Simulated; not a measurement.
# Nb2P2Y2, PBE: a self-consistent calculation at fixed positions

Program: an electronic-structure code (development build), plane waves with its own PAW datasets. The cell is a known structure type with other elements put in, at an estimated volume. It was generated, and needn't be a real material.

## Input

Lengths are in Å, energies in eV and positions fractional. Keys for the starting density, mixing and convergence are left out.

```yaml
crystal:
  lattice:
    - [0.0, 0.0, 4.822921]
    - [3.463379, 0.0, 0.0]
    - [1.73169, 6.167456, -2.41146]
  atoms:
    - { symbol: Nb, position: [0.6188, 0.8812, 0.2376] }
    - { symbol: Nb, position: [0.3812, 0.1188, 0.7624] }
    - { symbol: P, position: [0.221, 0.5, 0.0] }
    - { symbol: P, position: [0.779, 0.5, 0.0] }
    - { symbol: "Y", position: [0.211, 0.789, 0.422] }
    - { symbol: "Y", position: [0.789, 0.211, 0.578] }
kpoints:
  mp_grid: { grid: [4, 5, 3], shift: [0.0, 0.0, 0.5] }
magnetization:
  spin_polarized: false
scf:
  occupations: { method: fermi_dirac }
  lower_state_search: "off"
hamiltonian:
  pseudopotentials: { kind: paw }
  xc: pbe
basis:
  ecutwfc: 420
```

## Result

- Free energy: -18310.1071 eV per cell, -3051.6845 eV per atom (its zero depends on the PAW datasets)
- Energy extrapolated to zero smearing: -18310.0018 eV per cell
- Valence electrons: 58
- k-points at the start of the run: 31
- Spin: not polarised

Electrons near each atom are the smooth valence density's integral over a sphere (radii in Å: Nb 1.40, P 1.39, Y 1.40). The spheres may overlap, only waves up to 11 Å⁻¹ are summed, and the values aren't ionic charges.

| Atom | Electrons |
|---|---|
| Nb 1 | 11.82 |
| Nb 2 | 11.82 |
| P 3 | 4.92 |
| P 4 | 4.92 |
| Y 5 | 9.53 |
| Y 6 | 9.53 |

Long-wave Fourier components of the smooth valence density, as its integral over the cell times exp(-iG·r), in electrons:

| h k l | d, Å | Re | Im |
|---|---|---|---|
| 0 0 1 | 6.168 | -6.35 | 0.00 |
| 1 0 -1 | 4.492 | -9.22 | 0.00 |
| 1 0 0 | 4.492 | -9.22 | 0.00 |
| 0 1 0 | 3.334 | 9.87 | 0.00 |
| 0 1 1 | 3.334 | 9.87 | 0.00 |
| 1 0 1 | 3.129 | 2.15 | 0.00 |
| 1 0 -2 | 3.129 | 2.16 | 0.00 |
| 0 0 2 | 3.084 | -3.93 | 0.00 |
| 1 1 0 | 2.813 | -3.44 | 0.00 |
| 1 -1 -1 | 2.813 | -3.44 | 0.00 |
| 0 1 2 | 2.649 | -16.0 | 0.00 |
| 0 1 -1 | 2.649 | -16.0 | 0.00 |
| 1 1 1 | 2.559 | -8.91 | 0.00 |
| 1 1 -1 | 2.559 | -8.91 | 0.00 |

This state isn't known to be the ground state.
